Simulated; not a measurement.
# Ni4Bi8, r2SCAN: a self-consistent calculation at fixed positions

Program: an electronic-structure code (development build), plane waves with its own PAW datasets. The cell is strained, with displaced atoms. It was generated, and needn't be a real material.

## Input

Lengths are in Å, energies in eV and positions fractional. Keys for the starting density, mixing and convergence are left out.

```yaml
crystal:
  lattice:
    - [-0.954007, 3.954926, 5.358723]
    - [6.337968, -1.993293, 0.113581]
    - [0.971597, 4.07399, -5.444221]
  atoms:
    - { symbol: Ni, position: [0.270661, 0.484992, 0.926213] }
    - { symbol: Ni, position: [0.76785, 0.471157, 0.407502] }
    - { symbol: Ni, position: [0.199202, 0.569064, 0.577047] }
    - { symbol: Ni, position: [0.711444, 0.495962, 0.97828] }
    - { symbol: Bi, position: [0.128987, 0.876849, 0.431785] }
    - { symbol: Bi, position: [0.5828, 0.845728, 0.865779] }
    - { symbol: Bi, position: [0.471097, 0.19801, 0.129212] }
    - { symbol: Bi, position: [0.926681, 0.133501, 0.622267] }
    - { symbol: Bi, position: [0.47391, 0.301571, 0.68604] }
    - { symbol: Bi, position: [0.977709, 0.321056, 0.19039] }
    - { symbol: Bi, position: [0.011004, 0.685187, 0.84718] }
    - { symbol: Bi, position: [0.56386, 0.671242, 0.38629] }
kpoints:
  mp_grid: { grid: [3, 3, 3], shift: [0.5, 0.0, 0.5] }
magnetization:
  spin_polarized: false
scf:
  occupations: { method: fermi_dirac }
  lower_state_search: "off"
hamiltonian:
  pseudopotentials: { kind: paw }
  xc: r2scan
basis:
  ecutwfc: 500
```

## Result

- Free energy: -122665.3121 eV per cell, -10222.1093 eV per atom (its zero depends on the PAW datasets)
- Energy extrapolated to zero smearing: -122665.2118 eV per cell
- Valence electrons: 192
- k-points at the start of the run: 14
- Spin: not polarised

Electrons near each atom are the smooth valence density's integral over a sphere (radii in Å: Ni 1.38, Bi 1.40). The spheres may overlap, only waves up to 11 Å⁻¹ are summed, and the values aren't ionic charges.

| Atom | Electrons |
|---|---|
| Ni 1 | 17.65 |
| Ni 2 | 18.14 |
| Ni 3 | 17.81 |
| Ni 4 | 18.18 |
| Bi 5 | 12.92 |
| Bi 6 | 12.83 |
| Bi 7 | 12.97 |
| Bi 8 | 12.84 |
| Bi 9 | 13.06 |
| Bi 10 | 12.92 |
| Bi 11 | 12.98 |
| Bi 12 | 13.06 |

Long-wave Fourier components of the smooth valence density, as its integral over the cell times exp(-iG·r), in electrons:

| h k l | d, Å | Re | Im |
|---|---|---|---|
| 0 0 1 | 6.461 | -3.37 | 14.2 |
| 0 1 0 | 6.260 | -57.0 | -0.74 |
| 1 0 0 | 6.051 | -1.37 | 4.56 |
| 1 0 -1 | 5.414 | -33.0 | 5.45 |
| 1 -1 0 | 5.319 | -5.61 | -7.83 |
| 0 1 -1 | 4.909 | 2.24 | -6.51 |
| 1 -1 -1 | 4.466 | 19.2 | -3.24 |
| 0 1 1 | 4.172 | -19.0 | -10.8 |
| 1 0 1 | 3.823 | -1.43 | 4.36 |
| 1 -1 1 | 3.821 | -12.3 | 2.00 |
| 1 1 -1 | 3.803 | 13.0 | 8.72 |
| 1 1 0 | 3.771 | 8.89 | 0.55 |
| 1 0 -2 | 3.355 | 16.8 | 5.49 |
| 1 -2 0 | 3.254 | 13.8 | 7.62 |

This state isn't known to be the ground state.
